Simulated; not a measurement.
# Au4In2Lu, a composed functional: a self-consistent calculation at fixed positions

Program: an electronic-structure code (development build), plane waves with its own PAW datasets. The cell is a crystal's, with a point defect. It was generated, and needn't be a real material.

## Input

Lengths are in Å, energies in eV and positions fractional. Keys for the starting density, mixing and convergence are left out.

```yaml
crystal:
  lattice:
    - [-3.36338, -0.064671, 3.392906]
    - [3.282224, -0.070437, 3.311751]
    - [-0.005766, 6.557675, -0.135108]
  atoms:
    - { symbol: Au, position: [0.003904, 0.493002, 0.25227] }
    - { symbol: Au, position: [0.490138, 0.009027, 0.732245] }
    - { symbol: Au, position: [0.975108, 0.489506, 0.753802] }
    - { symbol: Au, position: [0.493096, 0.008037, 0.248628] }
    - { symbol: In, position: [0.993848, 0.000369, 0.01118] }
    - { symbol: In, position: [0.496333, 0.498742, 0.495721] }
    - { symbol: Lu, position: [0.004403, 0.988541, 0.48212] }
kpoints:
  mp_grid: { grid: [2, 2, 2], shift: [0, 0, 0] }
magnetization:
  spin_polarized: false
scf:
  occupations: { method: fermi_dirac }
hamiltonian:
  pseudopotentials: { kind: paw }
  xc:
    exchange: pbe
    correlation: pbe
    exx: { coeff: 0.138, omega: 0.246 }
basis:
  ecutwfc: 420
```

## Result

The hybrid ran on the mesh above. Its free energy and density were then corrected to a 4×4×3 mesh, by adding the change that a PBE run showed between the two meshes.

- Free energy: -78538.1033 eV per cell, -11219.7290 eV per atom (its zero depends on the PAW datasets)
- Valence electrons: 127
- k-points at the start of the run: 8
- Spin: not polarised

Electrons near each atom are the smooth valence density's integral over a sphere (radii in Å: Au 1.40, In 1.40, Lu 1.40). The spheres may overlap, only waves up to 11 Å⁻¹ are summed, and the values aren't ionic charges.

| Atom | Electrons |
|---|---|
| Au 1 | 17.97 |
| Au 2 | 17.88 |
| Au 3 | 17.86 |
| Au 4 | 17.93 |
| In 5 | 11.54 |
| In 6 | 11.56 |
| Lu 7 | 23.07 |

Long-wave Fourier components of the smooth valence density, as its integral over the cell times exp(-iG·r), in electrons:

| h k l | d, Å | Re | Im |
|---|---|---|---|
| 0 0 1 | 6.554 | -24.1 | -3.75 |
| 1 0 0 | 4.776 | 20.8 | -0.03 |
| 0 1 0 | 4.661 | 20.7 | -1.94 |
| 1 0 -1 | 3.911 | 2.70 | 3.92 |
| 0 1 -1 | 3.853 | -3.33 | 1.40 |
| 1 0 1 | 3.811 | -2.03 | -1.39 |
| 0 1 1 | 3.745 | -2.32 | -3.88 |
| 1 1 0 | 3.349 | -16.2 | -1.71 |
| 1 -1 0 | 3.322 | -16.2 | -4.34 |
| 0 0 2 | 3.277 | -16.4 | 1.28 |
| 1 1 -1 | 3.033 | -18.6 | 1.56 |
| 1 -1 1 | 2.966 | -13.7 | -0.53 |
| 1 -1 -1 | 2.960 | -17.6 | 4.51 |
| 1 1 1 | 2.934 | -13.0 | -3.02 |

This state isn't known to be the ground state.
